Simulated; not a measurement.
# Ru4Ge4, a composed functional: a self-consistent calculation at fixed positions

Program: an electronic-structure code (development build), plane waves with its own PAW datasets. The cell is a known structure type with other elements put in, at an estimated volume. It was generated, and needn't be a real material.

## Input

Lengths are in Å, energies in eV and positions fractional. Keys for the starting density, mixing and convergence are left out.

```yaml
crystal:
  lattice:
    - [5.455677, 0.0, 0.0]
    - [0.0, 3.528311, 0.0]
    - [0.0, 0.0, 5.77762]
  atoms:
    - { symbol: Ru, position: [0.0053, 0.25, 0.1942] }
    - { symbol: Ru, position: [0.4947, 0.75, 0.6942] }
    - { symbol: Ru, position: [0.5053, 0.25, 0.3058] }
    - { symbol: Ru, position: [0.9947, 0.75, 0.8058] }
    - { symbol: Ge, position: [0.1949, 0.25, 0.5915] }
    - { symbol: Ge, position: [0.3051, 0.75, 0.0915] }
    - { symbol: Ge, position: [0.6949, 0.25, 0.9085] }
    - { symbol: Ge, position: [0.8051, 0.75, 0.4085] }
kpoints:
  mp_grid: { grid: [2, 4, 2], shift: [0, 0, 0] }
magnetization:
  spin_polarized: false
scf:
  occupations: { method: cold, width: 0.0914 }
hamiltonian:
  pseudopotentials: { kind: paw }
  xc:
    exchange: pbe
    correlation: pbe
    exx: { coeff: 0.402, omega: 0.242 }
basis:
  ecutwfc: 420
```

## Result

The hybrid ran on the mesh above. Its free energy and density were then corrected to a 4×5×3 mesh, by adding the change that a PBE run showed between the two meshes.

- Free energy: -40712.8202 eV per cell, -5089.1025 eV per atom (its zero depends on the PAW datasets)
- Valence electrons: 120
- k-points at the start of the run: 12
- Spin: not polarised

Electrons near each atom are the smooth valence density's integral over a sphere (radii in Å: Ru 1.40, Ge 1.40). The spheres may overlap, only waves up to 11 Å⁻¹ are summed, and the values aren't ionic charges.

| Atom | Electrons |
|---|---|
| Ru 1 | 15.71 |
| Ru 2 | 15.71 |
| Ru 3 | 15.71 |
| Ru 4 | 15.71 |
| Ge 5 | 13.60 |
| Ge 6 | 13.60 |
| Ge 7 | 13.60 |
| Ge 8 | 13.60 |

Long-wave Fourier components of the smooth valence density, as the integral over the cell of the density times exp(-iG·r), in electrons:

| h k l | d, Å | Re | Im |
|---|---|---|---|
| 1 0 1 | 3.967 | 3.76 | 0.00 |
| 1 0 -1 | 3.967 | 3.76 | 0.00 |
| 0 1 1 | 3.011 | -15.5 | 0.00 |
| 0 1 -1 | 3.011 | 15.5 | 0.00 |
| 0 0 2 | 2.889 | -13.3 | 0.00 |
| 2 0 0 | 2.728 | 7.14 | 0.00 |
| 1 1 1 | 2.636 | 27.8 | 0.00 |
| 1 1 -1 | 2.636 | 27.8 | 0.00 |
| 1 -1 1 | 2.636 | -27.8 | 0.00 |
| 1 -1 -1 | 2.636 | -27.8 | 0.00 |
| 1 0 2 | 2.553 | -30.6 | 0.00 |
| 1 0 -2 | 2.553 | 30.6 | 0.00 |
| 2 0 1 | 2.467 | 10.0 | 0.00 |
| 2 0 -1 | 2.467 | -10.0 | 0.00 |

This state isn't known to be the ground state.
